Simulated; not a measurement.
# NOCAlH5, r2SCAN50: a self-consistent calculation at fixed positions

Program: an electronic-structure code (development build), plane waves with its own PAW datasets. The system is an isolated atom, molecule or cluster in a periodic box.

## Input

Lengths are in Å, energies in eV and positions fractional. Keys for the starting density, mixing and convergence are left out.

```yaml
crystal:
  lattice:
    - [11.002426, 0.0, 0.0]
    - [0.0, 10.713788, 0.0]
    - [0.0, 0.0, 13.390723]
  atoms:
    - { symbol: "N", position: [0.458643498, 0.497433911, 0.487893097] }
    - { symbol: O, position: [0.542071593, 0.422624464, 0.448827474] }
    - { symbol: C, position: [0.550216281, 0.443161497, 0.346970617], spin: 1.0 }
    - { symbol: Al, position: [0.473472453, 0.502334868, 0.629440939] }
    - { symbol: H, position: [0.379822295, 0.461520932, 0.471326565] }
    - { symbol: H, position: [0.620177705, 0.383912436, 0.315655952] }
    - { symbol: H, position: [0.466872581, 0.422751496, 0.313857708] }
    - { symbol: H, position: [0.466355966, 0.3776728, 0.682542107] }
    - { symbol: H, position: [0.494208048, 0.6223272, 0.686142292] }
kpoints:
  mp_grid: { grid: [1, 1, 1], shift: [0, 0, 0] }
magnetization:
  spin_polarized: true
scf:
  occupations: { method: fermi_dirac }
hamiltonian:
  pseudopotentials: { kind: paw }
  xc: r2scan50
basis:
  ecutwfc: 500
```

## Result

- Free energy: -1818.0372 eV per cell, -202.0041 eV per atom (its zero depends on the PAW datasets)
- Valence electrons: 23
- k-points at the start of the run: 1
- Spin: collinear
- Total spin moment of the cell: about 1.0 μB

Electrons near each atom are the smooth valence density's integral over a sphere (radii in Å: N 1.02, O 0.95, C 1.06, Al 1.40, H 0.66). The spheres may overlap, only waves up to 11 Å⁻¹ are summed, and the values aren't ionic charges. The spin moments are the program's own, from other spheres that don't overlap.

| Atom | Electrons | Spin moment, μB |
|---|---|---|
| N 1 | 5.67 | 0.00 |
| O 2 | 6.14 | 0.09 |
| C 3 | 4.54 | 0.15 |
| Al 4 | 2.57 | 0.00 |
| H 5 | 1.07 | 0.00 |
| H 6 | 0.89 | 0.00 |
| H 7 | 0.95 | 0.01 |
| H 8 | 0.72 | 0.00 |
| H 9 | 0.72 | 0.00 |

Long-wave Fourier components of the smooth valence density, as its integral over the cell times exp(-iG·r), in electrons:

| h k l | d, Å | Re | Im |
|---|---|---|---|
| 0 0 1 | 13.391 | -17.1 | -3.66 |
| 1 0 0 | 11.002 | -21.0 | 0.70 |
| 0 1 0 | 10.714 | -20.0 | -5.36 |
| 1 0 1 | 8.501 | 17.8 | 3.00 |
| 1 0 -1 | 8.501 | 13.6 | -3.28 |
| 0 1 1 | 8.366 | 12.3 | 7.50 |
| 0 1 -1 | 8.366 | 18.0 | 0.45 |
| 1 1 0 | 7.676 | 19.4 | 4.39 |
| 1 -1 0 | 7.676 | 17.1 | -5.21 |
| 0 0 2 | 6.695 | 6.09 | 5.79 |
| 1 1 1 | 6.659 | -13.9 | -7.68 |
| 1 1 -1 | 6.659 | -15.6 | 0.34 |
| 1 -1 1 | 6.659 | -17.4 | 1.41 |
| 1 -1 -1 | 6.659 | -8.78 | 5.69 |

This state isn't known to be the ground state.
